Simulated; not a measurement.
# FeHo6Bi2, a composed functional: a self-consistent calculation at fixed positions

Program: an electronic-structure code (development build), plane waves with its own PAW datasets. The cell is strained, with displaced atoms. It was generated, and needn't be a real material.

## Input

Lengths are in Å, energies in eV and positions fractional. Keys for the starting density, mixing and convergence are left out.

```yaml
crystal:
  lattice:
    - [8.359632, 0.000469, 0.003151]
    - [-4.17941, 7.246646, 0.002241]
    - [0.001596, 0.002232, 4.234667]
  atoms:
    - { symbol: Fe, position: [0.991915, 0.996193, 0.4975] }
    - { symbol: Ho, position: [0.233248, 0.001607, 0.016842] }
    - { symbol: Ho, position: [0.769815, 0.760572, 0.006735] }
    - { symbol: Ho, position: [0.001278, 0.229015, 0.006916] }
    - { symbol: Ho, position: [0.595371, 0.990068, 0.519783] }
    - { symbol: Ho, position: [0.390414, 0.386996, 0.492657] }
    - { symbol: Ho, position: [0.000994, 0.597796, 0.506585] }
    - { symbol: Bi, position: [0.33291, 0.664969, 0.021414] }
    - { symbol: Bi, position: [0.657257, 0.34585, 0.991056] }
kpoints:
  mp_grid: { grid: [3, 3, 4], shift: [0.0, 0.0, 0.5] }
magnetization:
  spin_polarized: false
scf:
  occupations: { method: gaussian, width: 0.1935 }
  lower_state_search: "off"
hamiltonian:
  pseudopotentials: { kind: paw }
  xc:
    exchange: { pbe: { weight: 1.0, kappa: 1.099, mu: 0.1555 } }
    correlation: { pbe: { weight: 1.0, beta: 0.0312 } }
basis:
  ecutwfc: 420
```

## Result

- Free energy: -96693.3536 eV per cell, -10743.7060 eV per atom (its zero depends on the PAW datasets)
- Energy extrapolated to zero smearing: -96691.8910 eV per cell
- Valence electrons: 172
- k-points at the start of the run: 18
- Spin: not polarised

Electrons near each atom are the smooth valence density's integral over a sphere (radii in Å: Fe 1.40, Ho 1.40, Bi 1.40). The spheres may overlap, only waves up to 11 Å⁻¹ are summed, and the values aren't ionic charges.

| Atom | Electrons |
|---|---|
| Fe 1 | 15.55 |
| Ho 2 | 19.02 |
| Ho 3 | 19.03 |
| Ho 4 | 19.02 |
| Ho 5 | 18.93 |
| Ho 6 | 18.96 |
| Ho 7 | 18.94 |
| Bi 8 | 13.05 |
| Bi 9 | 13.06 |

Long-wave Fourier components of the smooth valence density, as its integral over the cell times exp(-iG·r), in electrons:

| h k l | d, Å | Re | Im |
|---|---|---|---|
| 0 1 0 | 7.247 | 12.7 | 0.54 |
| 1 0 0 | 7.242 | 13.3 | -1.35 |
| 1 -1 0 | 7.241 | 15.9 | -1.11 |
| 0 0 1 | 4.235 | 7.85 | -2.24 |
| 1 1 0 | 4.183 | -2.25 | 5.54 |
| 1 -2 0 | 4.183 | 2.16 | 11.1 |
| 2 -1 0 | 4.180 | 2.66 | -3.21 |
| 0 1 1 | 3.658 | 4.74 | 0.45 |
| 1 0 1 | 3.657 | 1.04 | -0.90 |
| 1 -1 1 | 3.656 | 7.19 | -5.51 |
| 1 -1 -1 | 3.655 | 7.53 | 1.35 |
| 0 1 -1 | 3.655 | 3.56 | -0.17 |
| 1 0 -1 | 3.654 | 9.14 | 1.44 |
| 0 2 0 | 3.623 | 12.5 | 1.49 |

This state isn't known to be the ground state.
